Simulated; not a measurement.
# Cu2CaS2, PBE: a self-consistent calculation at fixed positions

Program: an electronic-structure code (development build), plane waves with its own PAW datasets. The cell matches entry 4001658 of the Crystallography Open Database, at 1.014 times its volume per atom.

## Input

Lengths are in Å, energies in eV and positions fractional. Keys for the starting density, mixing and convergence are left out.

```yaml
crystal:
  lattice:
    - [1.978818, 3.427414, 0.0]
    - [-1.978818, 3.427414, 0.0]
    - [0.0, 0.0, 6.552199]
  atoms:
    - { symbol: Cu, position: [0.3333, 0.3334, 0.37649] }
    - { symbol: Cu, position: [0.6667, 0.6666, 0.62351] }
    - { symbol: Ca, position: [0.0, 0.0, 0.0] }
    - { symbol: S, position: [0.3333, 0.3334, 0.7463] }
    - { symbol: S, position: [0.6667, 0.6666, 0.2537] }
kpoints:
  mp_grid: { grid: [5, 5, 3], shift: [0.0, 0.0, 0.5] }
magnetization:
  spin_polarized: false
scf:
  occupations: { method: cold, width: 0.0103 }
  lower_state_search: "off"
hamiltonian:
  pseudopotentials: { kind: paw }
  xc: pbe
basis:
  ecutwfc: 420
```

## Result

- Free energy: -16875.9974 eV per cell, -3375.1995 eV per atom (its zero depends on the PAW datasets)
- Energy extrapolated to zero smearing: -16875.9974 eV per cell
- Valence electrons: 60
- k-points at the start of the run: 24
- Spin: not polarised

Electrons near each atom are the smooth valence density's integral over a sphere (radii in Å: Cu 1.40, Ca 1.40, S 1.32). The spheres may overlap, only waves up to 11 Å⁻¹ are summed, and the values aren't ionic charges.

| Atom | Electrons |
|---|---|
| Cu 1 | 18.54 |
| Cu 2 | 18.54 |
| Ca 3 | 8.50 |
| S 4 | 5.47 |
| S 5 | 5.47 |

Long-wave Fourier components of the smooth valence density, as its integral over the cell times exp(-iG·r), in electrons:

| h k l | d, Å | Re | Im |
|---|---|---|---|
| 0 0 1 | 6.552 | -17.2 | 0.00 |
| 1 0 0 | 3.427 | -12.4 | 0.00 |
| 1 1 0 | 3.427 | -12.4 | 0.00 |
| 0 1 0 | 3.427 | -12.4 | 0.00 |
| 0 0 2 | 3.276 | 0.50 | 0.00 |
| 1 0 1 | 3.037 | 3.03 | 0.00 |
| 1 0 -1 | 3.037 | 29.2 | 0.00 |
| 1 1 1 | 3.037 | 29.2 | 0.00 |
| 1 1 -1 | 3.037 | 3.03 | 0.00 |
| 0 1 1 | 3.037 | 3.04 | 0.00 |
| 0 1 -1 | 3.037 | 29.2 | 0.00 |
| 1 0 2 | 2.368 | 28.0 | 0.00 |
| 1 0 -2 | 2.368 | -16.4 | 0.00 |
| 1 1 2 | 2.368 | -16.4 | 0.00 |

This state isn't known to be the ground state.
